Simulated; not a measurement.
# Li4Dy4O8, PBE: a self-consistent calculation at fixed positions

Program: an electronic-structure code (development build), plane waves with its own PAW datasets. The cell is a slab in vacuum. It was generated, and needn't be a real material.

## Input

Lengths are in Å, energies in eV and positions fractional. Keys for the starting density, mixing and convergence are left out.

```yaml
crystal:
  lattice:
    - [6.533024, 0.0, 0.0]
    - [0.12369, -6.389975, 0.0]
    - [0.0, 0.0, 21.21508258]
  atoms:
    - { symbol: Li, position: [0.840093, 0.633733, 0.45563031] }
    - { symbol: Li, position: [0.082816, 0.141953, 0.59934165] }
    - { symbol: Li, position: [0.567522, 0.381376, 0.57438272] }
    - { symbol: Li, position: [0.309302, 0.866693, 0.45317058] }
    - { symbol: Dy, position: [0.835759, 0.159377, 0.46391637], spin: 5.0 }
    - { symbol: Dy, position: [0.088102, 0.627202, 0.59930185], spin: 5.0 }
    - { symbol: Dy, position: [0.550888, 0.878891, 0.58484486], spin: 5.0 }
    - { symbol: Dy, position: [0.349631, 0.375623, 0.45974625], spin: 5.0 }
    - { symbol: O, position: [0.14051, 0.1413, 0.40923822] }
    - { symbol: O, position: [0.2249, 0.64348, 0.40591736] }
    - { symbol: O, position: [0.709342, 0.818109, 0.40065835] }
    - { symbol: O, position: [0.636408, 0.351132, 0.41417886] }
    - { symbol: O, position: [0.472495, 0.118678, 0.51406792] }
    - { symbol: O, position: [0.458452, 0.591307, 0.53047154] }
    - { symbol: O, position: [0.907122, 0.908077, 0.54274906] }
    - { symbol: O, position: [0.991859, 0.412786, 0.51090371] }
kpoints:
  mp_grid: { grid: [3, 3, 1], shift: [0.0, 0.5, 0.0] }
magnetization:
  spin_polarized: true
scf:
  occupations: { method: gaussian, width: 0.0944 }
hamiltonian:
  pseudopotentials: { kind: paw }
  xc: pbe
efield:
  axis: 3
  dipole_correction: true
  amplitude: 0.244
basis:
  ecutwfc: 420
```

## Result

- Free energy: -47786.3063 eV per cell, -2986.6441 eV per atom (its zero depends on the PAW datasets)
- Energy extrapolated to zero smearing: -47786.2655 eV per cell
- Valence electrons: 140
- k-points at the start of the run: 5
- Spin: collinear
- Total spin moment of the cell: about 22.3 μB

Electrons near each atom are the smooth valence density's integral over a sphere (radii in Å: Li 1.40, Dy 1.40, O 0.95). The spheres may overlap, only waves up to 11 Å⁻¹ are summed, and the values aren't ionic charges. The spin moments are the program's own, from other spheres that don't overlap.

| Atom | Electrons | Spin moment, μB |
|---|---|---|
| Li 1 | 3.11 | 0.00 |
| Li 2 | 2.48 | 0.01 |
| Li 3 | 3.29 | -0.01 |
| Li 4 | 3.04 | 0.00 |
| Dy 5 | 17.93 | 4.93 |
| Dy 6 | 17.74 | 4.39 |
| Dy 7 | 17.88 | 4.50 |
| Dy 8 | 18.06 | 5.03 |
| O 9 | 5.47 | 0.46 |
| O 10 | 5.43 | 0.63 |
| O 11 | 5.29 | 0.93 |
| O 12 | 5.62 | 0.28 |
| O 13 | 5.66 | 0.07 |
| O 14 | 5.67 | 0.02 |
| O 15 | 5.56 | 0.03 |
| O 16 | 5.61 | 0.07 |

Long-wave Fourier components of the smooth valence density, as the integral over the cell of the density times exp(-iG·r), in electrons:

| h k l | d, Å | Re | Im |
|---|---|---|---|
| 0 0 1 | 21.215 | -126 | 3.74 |
| 0 0 2 | 10.607 | 87.6 | -4.07 |
| 0 0 3 | 7.072 | -40.2 | -0.06 |
| 1 0 0 | 6.532 | -4.05 | -2.68 |
| 0 1 0 | 6.390 | -4.47 | -2.40 |
| 1 0 1 | 6.243 | 6.53 | 2.80 |
| 1 0 -1 | 6.243 | 2.55 | 0.20 |
| 0 1 1 | 6.119 | -12.8 | 6.88 |
| 0 1 -1 | 6.119 | 20.6 | 4.51 |
| 1 0 2 | 5.562 | -8.04 | 0.12 |
| 1 0 -2 | 5.562 | -2.99 | 2.62 |
| 0 1 2 | 5.474 | 26.6 | -16.8 |
| 0 1 -2 | 5.474 | -31.6 | -11.1 |
| 0 0 4 | 5.304 | -1.42 | 7.15 |

A later search on this cell and these settings reached a state 1.6 meV per atom lower, so the state above isn't the ground state. An open f shell has many self-consistent states, and a run often ends in a higher one.
